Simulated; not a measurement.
# Bi2YIO4, PBE: a self-consistent calculation at fixed positions

Program: an electronic-structure code (development build), plane waves with its own PAW datasets. The cell matches entry 1526549 of the Crystallography Open Database, at 0.978 times its volume per atom.

## Input

Lengths are in Å, energies in eV and positions fractional. Keys for the starting density, mixing and convergence are left out.

```yaml
crystal:
  lattice:
    - [3.869272, 0.0, 0.0]
    - [0.0, 3.869272, 0.0]
    - [0.0, 0.0, 9.482332]
  atoms:
    - { symbol: Bi, position: [0.5, 0.5, 0.7414] }
    - { symbol: Bi, position: [0.5, 0.5, 0.2586] }
    - { symbol: "Y", position: [0.0, 0.0, 0.0] }
    - { symbol: I, position: [0.0, 0.0, 0.5] }
    - { symbol: O, position: [0.5, 0.0, 0.858] }
    - { symbol: O, position: [0.0, 0.5, 0.858] }
    - { symbol: O, position: [0.5, 0.0, 0.142] }
    - { symbol: O, position: [0.0, 0.5, 0.142] }
kpoints:
  mp_grid: { grid: [5, 5, 2], shift: [0.0, 0.0, 0.0] }
magnetization:
  spin_polarized: false
scf:
  occupations: { method: fermi_dirac }
  lower_state_search: "off"
hamiltonian:
  pseudopotentials: { kind: paw }
  xc: pbe
basis:
  ecutwfc: 420
```

## Result

- Free energy: -38429.6561 eV per cell, -4803.7070 eV per atom (its zero depends on the PAW datasets)
- Energy extrapolated to zero smearing: -38429.6561 eV per cell
- Valence electrons: 82
- k-points at the start of the run: 12
- Spin: not polarised

Electrons near each atom are the smooth valence density's integral over a sphere (radii in Å: Bi 1.40, Y 1.40, I 1.40, O 0.95). The spheres may overlap, only waves up to 11 Å⁻¹ are summed, and the values aren't ionic charges.

| Atom | Electrons |
|---|---|
| Bi 1 | 12.76 |
| Bi 2 | 12.76 |
| Y 3 | 8.97 |
| I 4 | 15.14 |
| O 5 | 5.71 |
| O 6 | 5.71 |
| O 7 | 5.71 |
| O 8 | 5.71 |

Long-wave Fourier components of the smooth valence density, as the integral over the cell of the density times exp(-iG·r), in electrons:

| h k l | d, Å | Re | Im |
|---|---|---|---|
| 0 0 1 | 9.482 | 7.19 | 0.00 |
| 0 0 2 | 4.741 | -5.33 | 0.00 |
| 0 1 0 | 3.869 | -0.52 | 0.00 |
| 1 0 0 | 3.869 | -0.52 | 0.00 |
| 0 1 1 | 3.583 | -4.18 | 0.00 |
| 0 1 -1 | 3.583 | -4.18 | 0.00 |
| 1 0 1 | 3.583 | -4.18 | 0.00 |
| 1 0 -1 | 3.583 | -4.18 | 0.00 |
| 0 0 3 | 3.161 | -19.0 | 0.00 |
| 0 1 2 | 2.998 | 31.0 | 0.00 |
| 0 1 -2 | 2.998 | 31.0 | 0.00 |
| 1 0 2 | 2.998 | 31.0 | 0.00 |
| 1 0 -2 | 2.998 | 31.0 | 0.00 |
| 1 1 0 | 2.736 | 11.1 | 0.00 |

This state isn't known to be the ground state.
